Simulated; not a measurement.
# N, revPBE0: a self-consistent calculation at fixed positions

Program: an electronic-structure code (development build), plane waves with its own PAW datasets. The system is an isolated atom, molecule or cluster in a periodic box.

## Input

Lengths are in Å, energies in eV and positions fractional. Keys for the starting density, mixing and convergence are left out.

```yaml
crystal:
  lattice:
    - [7.80269, 0.0, 0.0]
    - [0.0, 7.80269, 0.0]
    - [0.0, 0.0, 7.80269]
  atoms:
    - { symbol: "N", position: [0.5, 0.5, 0.5], spin: 2.0 }
kpoints:
  mp_grid: { grid: [1, 1, 1], shift: [0, 0, 0] }
magnetization:
  spin_polarized: true
scf:
  occupations: { method: fermi_dirac }
hamiltonian:
  pseudopotentials: { kind: paw }
  xc: revpbe0
basis:
  ecutwfc: 420
total_charge: 1
```

## Result

- Free energy: -368.2632 eV per cell, -368.2632 eV per atom (its zero depends on the PAW datasets)
- Energy extrapolated to zero smearing: -368.2632 eV per cell
- Valence electrons: 4
- k-points at the start of the run: 1
- Spin: collinear
- Total spin moment of the cell: about 2.0 μB

Electrons near each atom are the smooth valence density's integral over a sphere (radii in Å: N 1.02). The spheres may overlap, only waves up to 11 Å⁻¹ are summed, and the values aren't ionic charges. The spin moments are the program's own, from other spheres that don't overlap.

| Atom | Electrons | Spin moment, μB |
|---|---|---|
| N 1 | 3.50 | 2.00 |

Long-wave Fourier components of the smooth valence density, as its integral over the cell times exp(-iG·r), in electrons:

| h k l | d, Å | Re | Im |
|---|---|---|---|
| 0 0 1 | 7.803 | -3.78 | 0.00 |
| 0 1 0 | 7.803 | -3.79 | 0.00 |
| 1 0 0 | 7.803 | -3.76 | 0.00 |
| 0 1 1 | 5.517 | 3.63 | 0.00 |
| 0 1 -1 | 5.517 | 3.53 | 0.00 |
| 1 0 1 | 5.517 | 3.53 | 0.00 |
| 1 0 -1 | 5.517 | 3.59 | 0.00 |
| 1 1 0 | 5.517 | 3.53 | 0.00 |
| 1 -1 0 | 5.517 | 3.59 | 0.00 |
| 1 1 1 | 4.505 | -3.37 | 0.00 |
| 1 1 -1 | 4.505 | -3.32 | 0.00 |
| 1 -1 1 | 4.505 | -3.32 | 0.00 |
| 1 -1 -1 | 4.505 | -3.48 | 0.00 |
| 0 0 2 | 3.901 | 3.21 | 0.00 |

This state isn't known to be the ground state.
